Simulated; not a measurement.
# Zn4Pd2O8, a composed functional: a self-consistent calculation at fixed positions

Program: an electronic-structure code (development build), plane waves with its own PAW datasets. The cell is a slab in vacuum. It was generated, and needn't be a real material.

## Input

Lengths are in Å, energies in eV and positions fractional. Keys for the starting density, mixing and convergence are left out.

```yaml
crystal:
  lattice:
    - [5.943755, 0.0, 0.0]
    - [3.035699, -5.069746, 0.0]
    - [0.0, 0.0, 13.728847]
  atoms:
    - { symbol: Zn, position: [0.530671, 0.552181, 0.043956] }
    - { symbol: Zn, position: [0.069656, 0.528529, 0.060698] }
    - { symbol: Zn, position: [0.530568, 0.053548, 0.042051] }
    - { symbol: Zn, position: [0.78776, 0.646276, 0.226798] }
    - { symbol: Pd, position: [0.052267, 0.059171, 0.179687] }
    - { symbol: Pd, position: [0.417544, 0.318454, 0.259758] }
    - { symbol: O, position: [0.576729, 0.549302, 0.307256] }
    - { symbol: O, position: [0.380042, 0.875173, 0.132442] }
    - { symbol: O, position: [0.577028, 0.033545, 0.320748] }
    - { symbol: O, position: [0.029966, 0.041914, 0.313664] }
    - { symbol: O, position: [0.055388, 0.541069, 0.312437] }
    - { symbol: O, position: [0.898571, 0.870587, 0.132849] }
    - { symbol: O, position: [0.374092, 0.377153, 0.126676] }
    - { symbol: O, position: [0.873798, 0.416781, 0.134776] }
kpoints:
  mp_grid: { grid: [4, 4, 1], shift: [0.0, 0.0, 0.0] }
magnetization:
  spin_polarized: false
scf:
  occupations: { method: fermi_dirac }
  lower_state_search: "off"
hamiltonian:
  pseudopotentials: { kind: paw }
  xc:
    exchange: { pbe: { weight: 1.0, kappa: 1.039, mu: 0.1282 } }
    correlation: pbe
basis:
  ecutwfc: 420
```

## Result

- Free energy: -31380.1219 eV per cell, -2241.4373 eV per atom (its zero depends on the PAW datasets)
- Energy extrapolated to zero smearing: -31379.9498 eV per cell
- Valence electrons: 132
- k-points at the start of the run: 10
- Spin: not polarised

Electrons near each atom are the smooth valence density's integral over a sphere (radii in Å: Zn 1.40, Pd 1.40, O 0.95). The spheres may overlap, only waves up to 11 Å⁻¹ are summed, and the values aren't ionic charges.

| Atom | Electrons |
|---|---|
| Zn 1 | 11.26 |
| Zn 2 | 12.05 |
| Zn 3 | 11.21 |
| Zn 4 | 12.54 |
| Pd 5 | 18.26 |
| Pd 6 | 18.19 |
| O 7 | 5.38 |
| O 8 | 5.67 |
| O 9 | 5.60 |
| O 10 | 5.35 |
| O 11 | 5.49 |
| O 12 | 5.64 |
| O 13 | 5.80 |
| O 14 | 5.81 |

Long-wave Fourier components of the smooth valence density, as its integral over the cell times exp(-iG·r), in electrons:

| h k l | d, Å | Re | Im |
|---|---|---|---|
| 0 0 1 | 13.729 | 48.1 | -94.8 |
| 0 0 2 | 6.864 | -27.8 | -38.9 |
| 1 1 0 | 5.156 | -8.33 | 7.62 |
| 1 0 0 | 5.099 | -6.06 | -1.07 |
| 0 1 0 | 5.070 | -9.66 | -7.30 |
| 1 1 1 | 4.827 | -0.23 | 3.59 |
| 1 1 -1 | 4.827 | -8.66 | -3.70 |
| 1 0 1 | 4.780 | -4.44 | -3.27 |
| 1 0 -1 | 4.780 | -3.12 | -0.15 |
| 0 1 1 | 4.756 | -13.0 | 6.42 |
| 0 1 -1 | 4.756 | 2.86 | -2.52 |
| 0 0 3 | 4.576 | 5.09 | -2.36 |
| 1 1 2 | 4.122 | -9.47 | 0.55 |
| 1 1 -2 | 4.122 | 3.09 | 0.62 |

This state isn't known to be the ground state.
